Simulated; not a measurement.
# ClLuO4Bi2, PBE with spin-orbit coupling: a self-consistent calculation at fixed positions

Program: an electronic-structure code (development build), plane waves with its own PAW datasets. The cell is strained, with displaced atoms. It was generated, and needn't be a real material.

## Input

Lengths are in Å, energies in eV and positions fractional. Keys for the starting density, mixing and convergence are left out.

```yaml
crystal:
  lattice:
    - [3.810907, -0.001496, 0.015901]
    - [-0.001496, 3.7489, 0.017081]
    - [0.036832, 0.039565, 8.710275]
  atoms:
    - { symbol: Cl, position: [0.030274, 0.972881, 0.506294] }
    - { symbol: Lu, position: [0.007848, 0.992793, 0.987134] }
    - { symbol: O, position: [0.503831, 0.024312, 0.847483] }
    - { symbol: O, position: [0.022318, 0.520604, 0.855478] }
    - { symbol: O, position: [0.484942, 0.029255, 0.16607] }
    - { symbol: O, position: [0.980471, 0.461808, 0.156801] }
    - { symbol: Bi, position: [0.486448, 0.53051, 0.736595] }
    - { symbol: Bi, position: [0.545162, 0.546563, 0.284929] }
kpoints:
  mp_grid: { grid: [5, 5, 2], shift: [0.0, 0.0, 0.0] }
magnetization:
  noncollinear: true
  spin_orbit: true
scf:
  occupations: { method: fermi_dirac }
hamiltonian:
  pseudopotentials: { kind: paw_fr }
  xc: pbe
basis:
  ecutwfc: 420
```

## Result

- Free energy: -42979.2765 eV per cell, -5372.4096 eV per atom (its zero depends on the PAW datasets)
- Energy extrapolated to zero smearing: -42979.2763 eV per cell
- Valence electrons: 86
- k-points at the start of the run: 26
- Spin: spinor wavefunctions, with every site's spin moment under 0.01 μB

Electrons near each atom are the smooth valence density's integral over a sphere (radii in Å: Cl 1.28, Lu 1.40, O 0.95, Bi 1.40). The spheres may overlap, only waves up to 11 Å⁻¹ are summed, and the values aren't ionic charges.

| Atom | Electrons |
|---|---|
| Cl 1 | 6.21 |
| Lu 2 | 23.10 |
| O 3 | 5.82 |
| O 4 | 5.83 |
| O 5 | 5.72 |
| O 6 | 5.74 |
| Bi 7 | 13.03 |
| Bi 8 | 12.99 |

Long-wave Fourier components of the smooth valence density, as its integral over the cell times exp(-iG·r), in electrons:

| h k l | d, Å | Re | Im |
|---|---|---|---|
| 0 0 1 | 8.710 | 25.9 | 1.81 |
| 0 0 2 | 4.355 | -2.55 | 6.14 |
| 1 0 0 | 3.811 | 4.94 | -0.40 |
| 0 1 0 | 3.749 | 5.24 | 3.96 |
| 1 0 1 | 3.502 | 21.4 | 0.31 |
| 1 0 -1 | 3.481 | 13.8 | -2.01 |
| 0 1 1 | 3.455 | 15.7 | -0.53 |
| 0 1 -1 | 3.432 | 17.5 | -2.94 |
| 0 0 3 | 2.903 | 2.58 | 5.18 |
| 1 0 2 | 2.880 | 34.4 | -2.11 |
| 1 0 -2 | 2.856 | 34.6 | -3.07 |
| 0 1 2 | 2.854 | 30.2 | -0.49 |
| 0 1 -2 | 2.828 | 34.5 | -1.77 |
| 1 -1 0 | 2.674 | 15.7 | -1.78 |

This state isn't known to be the ground state.
